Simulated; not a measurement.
# O3AlLu, r2SCAN: a self-consistent calculation at fixed positions

Program: an electronic-structure code (development build), plane waves with its own PAW datasets. The cell is a known structure type with other elements put in, at an estimated volume. It was generated, and needn't be a real material.

## Input

Lengths are in Å, energies in eV and positions fractional. Keys for the starting density, mixing and convergence are left out.

```yaml
crystal:
  lattice:
    - [3.688232, 0.0, 0.0]
    - [0.0, 3.688232, 0.0]
    - [0.0, 0.0, 3.688232]
  atoms:
    - { symbol: O, position: [0.5, 0.0, 0.0] }
    - { symbol: O, position: [0.0, 0.5, 0.0] }
    - { symbol: O, position: [0.0, 0.0, 0.5] }
    - { symbol: Al, position: [0.0, 0.0, 0.0] }
    - { symbol: Lu, position: [0.5, 0.5, 0.5] }
kpoints:
  mp_grid: { grid: [5, 5, 5], shift: [0.5, 0.5, 0.5] }
magnetization:
  spin_polarized: false
scf:
  occupations: { method: gaussian, width: 0.0942 }
  lower_state_search: "off"
hamiltonian:
  pseudopotentials: { kind: paw }
  xc: r2scan
basis:
  ecutwfc: 500
```

## Result

- Free energy: -16999.0359 eV per cell, -3399.8072 eV per atom (its zero depends on the PAW datasets)
- Energy extrapolated to zero smearing: -16999.0359 eV per cell
- Valence electrons: 46
- k-points at the start of the run: 10
- Spin: not polarised

Electrons near each atom are the smooth valence density's integral over a sphere (radii in Å: O 0.95, Al 1.40, Lu 1.40). The spheres may overlap, only waves up to 11 Å⁻¹ are summed, and the values aren't ionic charges.

| Atom | Electrons |
|---|---|
| O 1 | 5.87 |
| O 2 | 5.87 |
| O 3 | 5.87 |
| Al 4 | 4.69 |
| Lu 5 | 22.63 |

Long-wave Fourier components of the smooth valence density, as the integral over the cell of the density times exp(-iG·r), in electrons:

| h k l | d, Å | Re | Im |
|---|---|---|---|
| 0 0 1 | 3.688 | -13.0 | 0.00 |
| 0 1 0 | 3.688 | -13.0 | 0.00 |
| 1 0 0 | 3.688 | -13.0 | 0.00 |
| 0 1 1 | 2.608 | 11.8 | 0.00 |
| 0 1 -1 | 2.608 | 11.8 | 0.00 |
| 1 0 1 | 2.608 | 11.8 | 0.00 |
| 1 0 -1 | 2.608 | 11.8 | 0.00 |
| 1 1 0 | 2.608 | 11.8 | 0.00 |
| 1 -1 0 | 2.608 | 11.8 | 0.00 |
| 1 1 1 | 2.129 | -23.5 | 0.00 |
| 1 1 -1 | 2.129 | -23.5 | 0.00 |
| 1 -1 1 | 2.129 | -23.5 | 0.00 |
| 1 -1 -1 | 2.129 | -23.5 | 0.00 |
| 0 0 2 | 1.844 | 19.5 | 0.00 |

This state isn't known to be the ground state.
